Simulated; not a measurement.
# Au2Ag2Te8, PBE: a self-consistent calculation at fixed positions

Program: an electronic-structure code (development build), plane waves with its own PAW datasets. The cell matches entry 9000026 of the Crystallography Open Database, at 0.992 times its volume per atom.

## Input

Lengths are in Å, energies in eV and positions fractional. Keys for the starting density, mixing and convergence are left out.

```yaml
crystal:
  lattice:
    - [-3.065583, 0.0, 8.25615]
    - [0.0, 4.467878, 0.0]
    - [-8.91581, 0.0, 0.0]
  atoms:
    - { symbol: Au, position: [0.0, 0.0, 0.0] }
    - { symbol: Au, position: [0.5, 0.0, 0.5] }
    - { symbol: Ag, position: [0.25, 0.433, 0.25] }
    - { symbol: Ag, position: [0.75, 0.567, 0.75] }
    - { symbol: Te, position: [0.999, 0.031, 0.701] }
    - { symbol: Te, position: [0.501, 0.031, 0.799] }
    - { symbol: Te, position: [0.001, 0.969, 0.299] }
    - { symbol: Te, position: [0.499, 0.969, 0.201] }
    - { symbol: Te, position: [0.235, 0.425, 0.958] }
    - { symbol: Te, position: [0.265, 0.425, 0.542] }
    - { symbol: Te, position: [0.765, 0.575, 0.042] }
    - { symbol: Te, position: [0.735, 0.575, 0.458] }
kpoints:
  mp_grid: { grid: [2, 4, 2], shift: [0.5, 0.0, 0.5] }
magnetization:
  spin_polarized: false
scf:
  occupations: { method: fermi_dirac }
  lower_state_search: "off"
hamiltonian:
  pseudopotentials: { kind: paw }
  xc: pbe
basis:
  ecutwfc: 420
```

## Result

- Free energy: -97319.9445 eV per cell, -8109.9954 eV per atom (its zero depends on the PAW datasets)
- Energy extrapolated to zero smearing: -97319.9096 eV per cell
- Valence electrons: 204
- k-points at the start of the run: 6
- Spin: not polarised

Electrons near each atom are the smooth valence density's integral over a sphere (radii in Å: Au 1.40, Ag 1.40, Te 1.40). The spheres may overlap, only waves up to 11 Å⁻¹ are summed, and the values aren't ionic charges.

| Atom | Electrons |
|---|---|
| Au 1 | 17.90 |
| Au 2 | 17.90 |
| Ag 3 | 18.12 |
| Ag 4 | 18.12 |
| Te 5 | 14.05 |
| Te 6 | 14.05 |
| Te 7 | 14.05 |
| Te 8 | 14.05 |
| Te 9 | 14.06 |
| Te 10 | 14.06 |
| Te 11 | 14.06 |
| Te 12 | 14.06 |

Long-wave Fourier components of the smooth valence density, as its integral over the cell times exp(-iG·r), in electrons:

| h k l | d, Å | Re | Im |
|---|---|---|---|
| 1 0 1 | 7.275 | 1.93 | 0.00 |
| 1 0 -1 | 5.059 | 40.0 | 0.00 |
| 0 1 0 | 4.468 | 6.07 | 0.00 |
| 0 0 2 | 4.179 | 0.93 | 0.00 |
| 2 0 0 | 4.128 | -0.42 | 0.00 |
| 0 1 1 | 3.940 | 1.65 | 0.00 |
| 0 1 -1 | 3.940 | -1.65 | 0.00 |
| 1 1 0 | 3.929 | -32.4 | 0.00 |
| 1 -1 0 | 3.929 | 32.4 | 0.00 |
| 1 1 1 | 3.807 | 26.8 | 0.00 |
| 1 -1 1 | 3.807 | 26.8 | 0.00 |
| 2 0 2 | 3.637 | -12.2 | 0.00 |
| 1 1 -1 | 3.349 | -4.99 | 0.00 |
| 1 -1 -1 | 3.349 | -4.99 | 0.00 |

This state isn't known to be the ground state.
